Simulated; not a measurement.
# Ga2V6, PBE: a self-consistent calculation at fixed positions

Program: an electronic-structure code (development build), plane waves with its own PAW datasets. The cell is a known structure type with other elements put in, at an estimated volume. It was generated, and needn't be a real material.

## Input

Lengths are in Å, energies in eV and positions fractional. Keys for the starting density, mixing and convergence are left out.

```yaml
crystal:
  lattice:
    - [4.789278, 0.0, 0.0]
    - [0.0, 4.789278, 0.0]
    - [0.0, 0.0, 4.789278]
  atoms:
    - { symbol: Ga, position: [0.0, 0.0, 0.0] }
    - { symbol: Ga, position: [0.5, 0.5, 0.5] }
    - { symbol: V, position: [0.25, 0.0, 0.5] }
    - { symbol: V, position: [0.5, 0.75, 0.0] }
    - { symbol: V, position: [0.75, 0.0, 0.5] }
    - { symbol: V, position: [0.5, 0.25, 0.0] }
    - { symbol: V, position: [0.0, 0.5, 0.75] }
    - { symbol: V, position: [0.0, 0.5, 0.25] }
kpoints:
  mp_grid: { grid: [4, 4, 4], shift: [0.0, 0.0, 0.0] }
magnetization:
  spin_polarized: false
scf:
  occupations: { method: fermi_dirac }
  lower_state_search: "off"
hamiltonian:
  pseudopotentials: { kind: paw }
  xc: pbe
basis:
  ecutwfc: 420
```

## Result

- Free energy: -25042.1456 eV per cell, -3130.2682 eV per atom (its zero depends on the PAW datasets)
- Energy extrapolated to zero smearing: -25041.9272 eV per cell
- Valence electrons: 104
- k-points at the start of the run: 10
- Spin: not polarised

Electrons near each atom are the smooth valence density's integral over a sphere (radii in Å: Ga 1.40, V 1.40). The spheres may overlap, only waves up to 11 Å⁻¹ are summed, and the values aren't ionic charges.

| Atom | Electrons |
|---|---|
| Ga 1 | 12.58 |
| Ga 2 | 12.58 |
| V 3 | 12.48 |
| V 4 | 12.48 |
| V 5 | 12.48 |
| V 6 | 12.48 |
| V 7 | 12.48 |
| V 8 | 12.48 |

Long-wave Fourier components of the smooth valence density, as its integral over the cell times exp(-iG·r), in electrons:

| h k l | d, Å | Re | Im |
|---|---|---|---|
| 0 1 1 | 3.386 | 1.23 | 0.00 |
| 0 1 -1 | 3.386 | 1.23 | 0.00 |
| 1 0 1 | 3.386 | 1.23 | 0.00 |
| 1 0 -1 | 3.386 | 1.23 | 0.00 |
| 1 1 0 | 3.386 | 1.23 | 0.00 |
| 1 -1 0 | 3.386 | 1.23 | 0.00 |
| 0 0 2 | 2.395 | 29.6 | 0.00 |
| 0 2 0 | 2.395 | 29.6 | 0.00 |
| 2 0 0 | 2.395 | 29.6 | 0.00 |
| 0 1 2 | 2.142 | 24.4 | 0.00 |
| 0 1 -2 | 2.142 | 24.4 | 0.00 |
| 0 2 1 | 2.142 | -24.4 | 0.00 |
| 0 2 -1 | 2.142 | -24.4 | 0.00 |
| 1 0 2 | 2.142 | -24.4 | 0.00 |

This state isn't known to be the ground state.
